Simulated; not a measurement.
# Sb4Tm2Au2, PBE: a self-consistent calculation at fixed positions

Program: an electronic-structure code (development build), plane waves with its own PAW datasets. The cell is a known structure type with other elements put in, then strained and with its atoms displaced. It was generated, and needn't be a real material.

## Input

Lengths are in Å, energies in eV and positions fractional. Keys for the starting density, mixing and convergence are left out.

```yaml
crystal:
  lattice:
    - [4.545775, -0.029745, -0.086738]
    - [-0.029745, 4.708849, -0.080882]
    - [-0.186246, -0.173671, 9.589893]
  atoms:
    - { symbol: Sb, position: [0.224726, 0.200991, 0.755502] }
    - { symbol: Sb, position: [0.716193, 0.756872, 0.182721] }
    - { symbol: Tm, position: [0.707099, 0.743782, 0.754969] }
    - { symbol: Tm, position: [0.214712, 0.280046, 0.237835] }
    - { symbol: Sb, position: [0.744141, 0.301233, 0.509309] }
    - { symbol: Sb, position: [0.152901, 0.672976, 0.479067] }
    - { symbol: Au, position: [0.798979, 0.284459, 0.038263] }
    - { symbol: Au, position: [0.268398, 0.834528, 0.013211] }
kpoints:
  mp_grid: { grid: [4, 4, 2], shift: [0.0, 0.0, 0.0] }
magnetization:
  spin_polarized: false
scf:
  occupations: { method: fermi_dirac }
  lower_state_search: "off"
hamiltonian:
  pseudopotentials: { kind: paw }
  xc: pbe
basis:
  ecutwfc: 420
```

## Result

- Free energy: -78062.0872 eV per cell, -9757.7609 eV per atom (its zero depends on the PAW datasets)
- Energy extrapolated to zero smearing: -78061.7148 eV per cell
- Valence electrons: 144
- k-points at the start of the run: 20
- Spin: not polarised

Electrons near each atom are the smooth valence density's integral over a sphere (radii in Å: Sb 1.40, Tm 1.40, Au 1.40). The spheres may overlap, only waves up to 11 Å⁻¹ are summed, and the values aren't ionic charges.

| Atom | Electrons |
|---|---|
| Sb 1 | 13.05 |
| Sb 2 | 13.21 |
| Tm 3 | 20.82 |
| Tm 4 | 20.95 |
| Sb 5 | 13.18 |
| Sb 6 | 13.18 |
| Au 7 | 17.90 |
| Au 8 | 17.85 |

Long-wave Fourier components of the smooth valence density, as its integral over the cell times exp(-iG·r), in electrons:

| h k l | d, Å | Re | Im |
|---|---|---|---|
| 0 0 1 | 9.580 | 16.1 | -5.52 |
| 0 0 2 | 4.790 | -5.71 | -17.8 |
| 0 1 0 | 4.706 | -5.00 | -1.67 |
| 1 0 0 | 4.543 | 7.58 | 1.06 |
| 0 1 -1 | 4.285 | 29.4 | -3.51 |
| 1 0 -1 | 4.168 | 10.5 | 7.04 |
| 0 1 1 | 4.166 | -3.17 | 9.06 |
| 1 0 1 | 4.044 | -18.3 | -6.58 |
| 0 1 -2 | 3.419 | 0.06 | 1.64 |
| 1 0 -2 | 3.362 | -3.42 | 2.81 |
| 0 1 2 | 3.299 | -5.77 | 0.98 |
| 1 -1 0 | 3.292 | 7.33 | 2.96 |
| 1 1 0 | 3.246 | -15.6 | -19.4 |
| 1 0 2 | 3.234 | 18.1 | 4.04 |

This state isn't known to be the ground state.
